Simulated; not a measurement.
# Sr2SbMnO6, a composed functional: a self-consistent calculation at fixed positions

Program: an electronic-structure code (development build), plane waves with its own PAW datasets. The cell is strained, with displaced atoms. It was generated, and needn't be a real material.

## Input

Lengths are in Å, energies in eV and positions fractional. Keys for the starting density, mixing and convergence are left out.

```yaml
crystal:
  lattice:
    - [0.177491, 5.587479, 0.112975]
    - [5.552952, 0.177491, 0.003982]
    - [2.862325, 2.800309, -3.883411]
  atoms:
    - { symbol: Sr, position: [0.251027, 0.754488, 0.47309] }
    - { symbol: Sr, position: [0.737895, 0.244858, 0.52472] }
    - { symbol: Sb, position: [0.989002, 0.025145, 0.953561] }
    - { symbol: Mn, position: [0.498588, 0.513954, 0.958141] }
    - { symbol: O, position: [0.792367, 0.785859, 0.485876] }
    - { symbol: O, position: [0.235995, 0.190017, 0.548006] }
    - { symbol: O, position: [0.330771, 0.236396, 0.913854] }
    - { symbol: O, position: [0.284142, 0.756771, 0.998526] }
    - { symbol: O, position: [0.774005, 0.798365, 0.925818] }
    - { symbol: O, position: [0.761042, 0.248072, 0.995715] }
kpoints:
  mp_grid: { grid: [4, 4, 5], shift: [0.0, 0.0, 0.5] }
magnetization:
  spin_polarized: false
scf:
  occupations: { method: cold, width: 0.0761 }
  lower_state_search: "off"
hamiltonian:
  pseudopotentials: { kind: paw }
  xc: { exchange: b88, correlation: lyp }
basis:
  ecutwfc: 420
```

## Result

- Free energy: -20937.3409 eV per cell, -2093.7341 eV per atom (its zero depends on the PAW datasets)
- Energy extrapolated to zero smearing: -20937.3410 eV per cell
- Valence electrons: 86
- k-points at the start of the run: 42
- Spin: not polarised

Electrons near each atom are the smooth valence density's integral over a sphere (radii in Å: Sr 1.40, Sb 1.40, Mn 1.40, O 0.95). The spheres may overlap, only waves up to 11 Å⁻¹ are summed, and the values aren't ionic charges.

| Atom | Electrons |
|---|---|
| Sr 1 | 8.08 |
| Sr 2 | 8.23 |
| Sb 3 | 15.15 |
| Mn 4 | 15.26 |
| O 5 | 5.71 |
| O 6 | 6.02 |
| O 7 | 5.73 |
| O 8 | 5.75 |
| O 9 | 5.80 |
| O 10 | 5.93 |

Long-wave Fourier components of the smooth valence density, as the integral over the cell of the density times exp(-iG·r), in electrons:

| h k l | d, Å | Re | Im |
|---|---|---|---|
| 1 0 0 | 4.642 | -2.41 | 1.24 |
| 0 1 1 | 4.535 | 2.28 | 0.39 |
| 0 1 0 | 4.533 | 4.79 | -0.72 |
| 1 0 1 | 4.466 | -5.21 | 0.36 |
| 1 1 1 | 4.063 | 19.5 | 0.48 |
| 0 0 1 | 3.939 | 18.6 | 12.3 |
| 1 -1 0 | 3.812 | 19.0 | 0.58 |
| 1 1 0 | 2.871 | 20.0 | 1.33 |
| 2 0 1 | 2.788 | 17.2 | 8.02 |
| 1 1 2 | 2.787 | 17.1 | 4.85 |
| 1 -1 -1 | 2.779 | 15.0 | -5.43 |
| 0 2 1 | 2.772 | 18.2 | -0.96 |
| 1 -1 1 | 2.701 | 15.6 | 13.1 |
| 2 1 1 | 2.459 | 0.93 | -0.39 |

This state isn't known to be the ground state. Spin polarisation was switched off, and a magnetic state may lie much lower.
